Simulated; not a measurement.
# Dy2As2, PBEsol: a self-consistent calculation at fixed positions

Program: an electronic-structure code (development build), plane waves with its own PAW datasets. The cell is strained, with displaced atoms. It was generated, and needn't be a real material.

## Input

Lengths are in Å, energies in eV and positions fractional. Keys for the starting density, mixing and convergence are left out.

```yaml
crystal:
  lattice:
    - [-2.835695, -0.016512, 2.910978]
    - [2.849235, 0.033922, 2.924517]
    - [0.050434, 5.837126, 0.01741]
  atoms:
    - { symbol: Dy, position: [0.986257, 0.034825, 0.02349], spin: 5, spin_axis: [0.00864, 0.99996, 0.00298] }
    - { symbol: Dy, position: [0.53378, 0.492524, 0.515188], spin: -5, spin_axis: [0.00864, 0.99996, 0.00298] }
    - { symbol: As, position: [0.009834, 0.999116, 0.495442] }
    - { symbol: As, position: [0.485052, 0.376038, 0.036948] }
kpoints:
  mp_grid: { grid: [5, 5, 3], shift: [0.5, 0.0, 0.0] }
magnetization:
  noncollinear: true
  spin_orbit: false
scf:
  occupations: { method: fermi_dirac }
hamiltonian:
  pseudopotentials: { kind: paw }
  xc: pbesol
basis:
  ecutwfc: 420
```

## Result

- Free energy: -30623.2173 eV per cell, -7655.8043 eV per atom (its zero depends on the PAW datasets)
- Energy extrapolated to zero smearing: -30623.0328 eV per cell
- Valence electrons: 70
- k-points at the start of the run: 38
- Spin: spinor wavefunctions
- Total spin moment of the cell: about (0.0, 0.1, 0.0) μB

Electrons near each atom are the smooth valence density's integral over a sphere (radii in Å: Dy 1.40, As 1.40). The spheres may overlap, only waves up to 11 Å⁻¹ are summed, and the values aren't ionic charges. The spin moments are the program's own, under a smooth weight round each atom that overlaps its neighbours', so an atom can show some of a neighbour's spin and they needn't add up to the total.

| Atom | Electrons | Spin moment (x, y, z), μB |
|---|---|---|
| Dy 1 | 18.02 | 0.04, 4.67, 0.01 |
| Dy 2 | 17.79 | -0.04, -4.62, -0.01 |
| As 3 | 14.25 | 0.00, 0.00, 0.00 |
| As 4 | 14.42 | 0.00, 0.04, 0.00 |

Long-wave Fourier components of the smooth valence density, as its integral over the cell times exp(-iG·r), in electrons:

| h k l | d, Å | Re | Im |
|---|---|---|---|
| 0 0 1 | 5.836 | -0.44 | -4.38 |
| 0 1 0 | 4.081 | 3.14 | -12.4 |
| 1 0 0 | 4.062 | 0.33 | 2.61 |
| 0 1 1 | 3.371 | 6.01 | -11.6 |
| 1 0 -1 | 3.347 | 5.45 | -0.94 |
| 1 0 1 | 3.321 | 4.72 | -3.06 |
| 0 1 -1 | 3.319 | 10.2 | -8.01 |
| 0 0 2 | 2.918 | 42.7 | -9.80 |
| 1 1 0 | 2.918 | 40.5 | 3.44 |
| 1 -1 0 | 2.842 | 40.3 | -6.30 |
| 1 1 1 | 2.616 | -1.89 | 5.49 |
| 1 1 -1 | 2.604 | -4.97 | 9.86 |
| 1 -1 -1 | 2.573 | -1.86 | 3.55 |
| 1 -1 1 | 2.538 | -2.97 | -1.24 |

This state isn't known to be the ground state. An open f shell has many self-consistent states, and a run often ends in a higher one.
